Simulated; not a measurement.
# FeCs2Se6, BLYP: a self-consistent calculation at fixed positions

Program: an electronic-structure code (development build), plane waves with its own PAW datasets. The cell is a known structure type with other elements put in, at an estimated volume. It was generated, and needn't be a real material.

## Input

Lengths are in Å, energies in eV and positions fractional. Keys for the starting density, mixing and convergence are left out.

```yaml
crystal:
  lattice:
    - [7.170803, 0.0, 0.0]
    - [-3.585401, 6.210101, 0.0]
    - [0.0, 0.0, 5.753552]
  atoms:
    - { symbol: Fe, position: [0.0, 0.0, 0.5] }
    - { symbol: Cs, position: [0.6667, 0.3333, 0.19957] }
    - { symbol: Cs, position: [0.3333, 0.6667, 0.80043] }
    - { symbol: Se, position: [0.1497, 0.2995, 0.2862] }
    - { symbol: Se, position: [0.7005, 0.8502, 0.2862] }
    - { symbol: Se, position: [0.1498, 0.8503, 0.2862] }
    - { symbol: Se, position: [0.2995, 0.1497, 0.7138] }
    - { symbol: Se, position: [0.8502, 0.7005, 0.7138] }
    - { symbol: Se, position: [0.8503, 0.1498, 0.7138] }
kpoints:
  mp_grid: { grid: [3, 3, 3], shift: [0.0, 0.0, 0.5] }
magnetization:
  spin_polarized: false
scf:
  occupations: { method: fermi_dirac }
  lower_state_search: "off"
hamiltonian:
  pseudopotentials: { kind: paw }
  xc: blyp
basis:
  ecutwfc: 420
```

## Result

- Free energy: -48748.5027 eV per cell, -5416.5003 eV per atom (its zero depends on the PAW datasets)
- Energy extrapolated to zero smearing: -48748.2645 eV per cell
- Valence electrons: 130
- k-points at the start of the run: 10
- Spin: not polarised

Electrons near each atom are the smooth valence density's integral over a sphere (radii in Å: Fe 1.40, Cs 1.40, Se 1.40). The spheres may overlap, only waves up to 11 Å⁻¹ are summed, and the values aren't ionic charges.

| Atom | Electrons |
|---|---|
| Fe 1 | 16.89 |
| Cs 2 | 6.73 |
| Cs 3 | 6.73 |
| Se 4 | 14.94 |
| Se 5 | 14.94 |
| Se 6 | 14.94 |
| Se 7 | 14.94 |
| Se 8 | 14.94 |
| Se 9 | 14.94 |

Long-wave Fourier components of the smooth valence density, as its integral over the cell times exp(-iG·r), in electrons:

| h k l | d, Å | Re | Im |
|---|---|---|---|
| 0 1 0 | 6.210 | 33.1 | 0.00 |
| 1 0 0 | 6.210 | 33.1 | 0.00 |
| 1 -1 0 | 6.210 | 33.1 | 0.00 |
| 0 0 1 | 5.754 | -29.6 | 0.00 |
| 0 1 1 | 4.221 | -11.3 | 0.00 |
| 0 1 -1 | 4.221 | -28.4 | 0.00 |
| 1 0 1 | 4.221 | -28.4 | 0.00 |
| 1 0 -1 | 4.221 | -11.3 | 0.00 |
| 1 -1 1 | 4.221 | -11.3 | 0.00 |
| 1 -1 -1 | 4.221 | -28.4 | 0.00 |
| 1 1 0 | 3.585 | -1.06 | -0.03 |
| 1 -2 0 | 3.585 | -1.06 | -0.03 |
| 2 -1 0 | 3.585 | -1.06 | 0.03 |
| 0 2 0 | 3.105 | -23.1 | 0.00 |

This state isn't known to be the ground state.
